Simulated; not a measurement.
# Na8Cr8S15, a composed functional: a self-consistent calculation at fixed positions

Program: an electronic-structure code (development build), plane waves with its own PAW datasets. The cell is a crystal's, with a point defect. It was generated, and needn't be a real material.

## Input

Lengths are in Å, energies in eV and positions fractional. Keys for the starting density, mixing and convergence are left out.

```yaml
crystal:
  lattice:
    - [7.058462, 0.06236, 0.040776]
    - [-3.475225, 6.016659, -0.114576]
    - [-3.437213, 1.787348, 12.847979]
  atoms:
    - { symbol: Na, position: [0.252774, 0.263084, 0.255227] }
    - { symbol: Na, position: [0.247991, 0.227873, 0.75134] }
    - { symbol: Na, position: [0.259766, 0.737146, 0.240578] }
    - { symbol: Na, position: [0.256308, 0.745707, 0.742355] }
    - { symbol: Na, position: [0.733105, 0.247362, 0.232454] }
    - { symbol: Na, position: [0.733821, 0.256535, 0.744911] }
    - { symbol: Na, position: [0.76705, 0.767571, 0.254552] }
    - { symbol: Na, position: [0.751896, 0.743778, 0.736469] }
    - { symbol: Cr, position: [0.003434, 0.9983, 0.99628] }
    - { symbol: Cr, position: [0.006356, 0.014968, 0.498177] }
    - { symbol: Cr, position: [0.002709, 0.514101, 0.988704] }
    - { symbol: Cr, position: [0.999942, 0.498753, 0.497163] }
    - { symbol: Cr, position: [0.482897, 0.981166, 0.995688] }
    - { symbol: Cr, position: [0.499132, 0.984119, 0.504401] }
    - { symbol: Cr, position: [0.500029, 0.492272, 0.010442] }
    - { symbol: Cr, position: [0.482708, 0.506845, 0.490925] }
    - { symbol: S, position: [0.147644, 0.371275, 0.901203] }
    - { symbol: S, position: [0.120242, 0.856773, 0.413809] }
    - { symbol: S, position: [0.129275, 0.864459, 0.899493] }
    - { symbol: S, position: [0.620848, 0.360846, 0.401985] }
    - { symbol: S, position: [0.62263, 0.377945, 0.894317] }
    - { symbol: S, position: [0.655412, 0.879047, 0.402022] }
    - { symbol: S, position: [0.613369, 0.858273, 0.892082] }
    - { symbol: S, position: [0.380423, 0.120641, 0.102432] }
    - { symbol: S, position: [0.363203, 0.125974, 0.590147] }
    - { symbol: S, position: [0.402217, 0.648452, 0.113341] }
    - { symbol: S, position: [0.363145, 0.653036, 0.595155] }
    - { symbol: S, position: [0.836804, 0.131996, 0.098172] }
    - { symbol: S, position: [0.874661, 0.130247, 0.595652] }
    - { symbol: S, position: [0.844193, 0.638944, 0.096864] }
    - { symbol: S, position: [0.876359, 0.627454, 0.604928] }
kpoints:
  mp_grid: { grid: [3, 3, 2], shift: [0.0, 0.0, 0.5] }
magnetization:
  spin_polarized: false
scf:
  occupations: { method: fermi_dirac }
  lower_state_search: "off"
hamiltonian:
  pseudopotentials: { kind: paw }
  xc:
    exchange: { pbe: { weight: 1.0, kappa: 0.625, mu: 0.1976 } }
    correlation: lyp
basis:
  ecutwfc: 420
```

## Result

- Free energy: -52299.5440 eV per cell, -1687.0821 eV per atom (its zero depends on the PAW datasets)
- Energy extrapolated to zero smearing: -52298.8287 eV per cell
- Valence electrons: 274
- k-points at the start of the run: 9
- Spin: not polarised

Electrons near each atom are the smooth valence density's integral over a sphere (radii in Å: Na 1.40, Cr 1.40, S 1.32). The spheres may overlap, only waves up to 11 Å⁻¹ are summed, and the values aren't ionic charges.

| Atom | Electrons |
|---|---|
| Na 1 | 8.29 |
| Na 2 | 8.35 |
| Na 3 | 8.35 |
| Na 4 | 8.42 |
| Na 5 | 8.44 |
| Na 6 | 8.34 |
| Na 7 | 8.41 |
| Na 8 | 8.38 |
| Cr 9 | 13.35 |
| Cr 10 | 13.63 |
| Cr 11 | 13.32 |
| Cr 12 | 13.40 |
| Cr 13 | 13.59 |
| Cr 14 | 13.70 |
| Cr 15 | 13.60 |
| Cr 16 | 13.25 |
| S 17 | 5.44 |
| S 18 | 5.53 |
| S 19 | 5.56 |
| S 20 | 5.42 |
| S 21 | 5.40 |
| S 22 | 5.49 |
| S 23 | 5.39 |
| S 24 | 5.48 |
| S 25 | 5.50 |
| S 26 | 5.46 |
| S 27 | 5.55 |
| S 28 | 5.40 |
| S 29 | 5.50 |
| S 30 | 5.49 |
| S 31 | 5.38 |

Long-wave Fourier components of the smooth valence density, as the integral over the cell of the density times exp(-iG·r), in electrons:

| h k l | d, Å | Re | Im |
|---|---|---|---|
| 0 0 1 | 12.894 | 3.01 | 3.58 |
| 0 0 2 | 6.447 | 59.3 | -6.30 |
| 1 0 0 | 6.062 | -6.97 | 1.08 |
| 0 1 0 | 6.001 | 4.10 | 7.83 |
| 1 -1 -1 | 5.952 | -1.65 | 1.44 |
| 1 0 -1 | 5.864 | -4.15 | -6.24 |
| 1 -1 0 | 5.815 | -0.34 | -4.12 |
| 0 1 1 | 5.719 | -1.99 | -2.22 |
| 0 1 -1 | 5.199 | -4.15 | -1.79 |
| 1 0 1 | 5.173 | 3.06 | 3.02 |
| 1 -1 -2 | 5.069 | -4.46 | -3.51 |
| 1 -1 1 | 4.825 | 0.46 | -4.44 |
| 1 0 -2 | 4.824 | 0.90 | -4.11 |
| 0 1 2 | 4.693 | 1.22 | 3.56 |

This state isn't known to be the ground state. Spin polarisation was switched off, and a magnetic state may lie much lower.
